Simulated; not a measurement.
# CrSnAg2S4, HSE06: a self-consistent calculation at fixed positions

Program: an electronic-structure code (development build), plane waves with its own PAW datasets. The cell is a known structure type with other elements put in, at an estimated volume. It was generated, and needn't be a real material.

## Input

Lengths are in Å, energies in eV and positions fractional. Keys for the starting density, mixing and convergence are left out.

```yaml
crystal:
  lattice:
    - [0.0, 5.792373, 0.0]
    - [5.792373, 0.0, 0.0]
    - [2.896187, 2.896187, -5.530001]
  atoms:
    - { symbol: Cr, position: [0.0, 0.0, 0.0] }
    - { symbol: Sn, position: [0.5, 0.5, 0.0] }
    - { symbol: Ag, position: [0.25, 0.75, 0.5] }
    - { symbol: Ag, position: [0.75, 0.25, 0.5] }
    - { symbol: S, position: [0.377, 0.377, 0.736] }
    - { symbol: S, position: [0.623, 0.113, 0.264] }
    - { symbol: S, position: [0.887, 0.887, 0.736] }
    - { symbol: S, position: [0.113, 0.623, 0.264] }
kpoints:
  mp_grid: { grid: [2, 2, 2], shift: [0, 0, 0] }
magnetization:
  spin_polarized: false
scf:
  occupations: { method: gaussian, width: 0.0202 }
hamiltonian:
  pseudopotentials: { kind: paw }
  xc: hse06
basis:
  ecutwfc: 420
```

## Result

The hybrid ran on the mesh above. Its free energy and density were then corrected to a 4×4×3 mesh, by adding the change that a PBE run showed between the two meshes.

- Free energy: -28203.2145 eV per cell, -3525.4018 eV per atom (its zero depends on the PAW datasets)
- Valence electrons: 90
- k-points at the start of the run: 4
- Spin: not polarised

Electrons near each atom are the smooth valence density's integral over a sphere (radii in Å: Cr 1.40, Sn 1.40, Ag 1.40, S 1.32). The spheres may overlap, only waves up to 11 Å⁻¹ are summed, and the values aren't ionic charges.

| Atom | Electrons |
|---|---|
| Cr 1 | 12.96 |
| Sn 2 | 12.11 |
| Ag 3 | 18.28 |
| Ag 4 | 18.28 |
| S 5 | 5.41 |
| S 6 | 5.41 |
| S 7 | 5.41 |
| S 8 | 5.41 |

Long-wave Fourier components of the smooth valence density, as its integral over the cell times exp(-iG·r), in electrons:

| h k l | d, Å | Re | Im |
|---|---|---|---|
| 0 0 1 | 5.530 | -11.4 | 0.00 |
| 0 1 0 | 5.131 | 1.15 | 0.00 |
| 0 1 1 | 5.131 | 1.15 | 0.00 |
| 1 0 0 | 5.131 | 1.15 | 0.00 |
| 1 0 1 | 5.131 | 1.15 | 0.00 |
| 1 -1 0 | 4.096 | -9.36 | 0.00 |
| 1 1 1 | 4.096 | -9.36 | 0.00 |
| 1 1 2 | 3.291 | 45.5 | -12.2 |
| 1 -1 1 | 3.291 | 45.5 | 12.2 |
| 1 -1 -1 | 3.291 | 45.5 | -12.2 |
| 1 1 0 | 3.291 | 45.5 | 12.2 |
| 0 1 2 | 3.110 | 1.02 | 0.00 |
| 0 1 -1 | 3.110 | 1.02 | 0.00 |
| 1 0 2 | 3.110 | 1.02 | 0.00 |

This state isn't known to be the ground state.
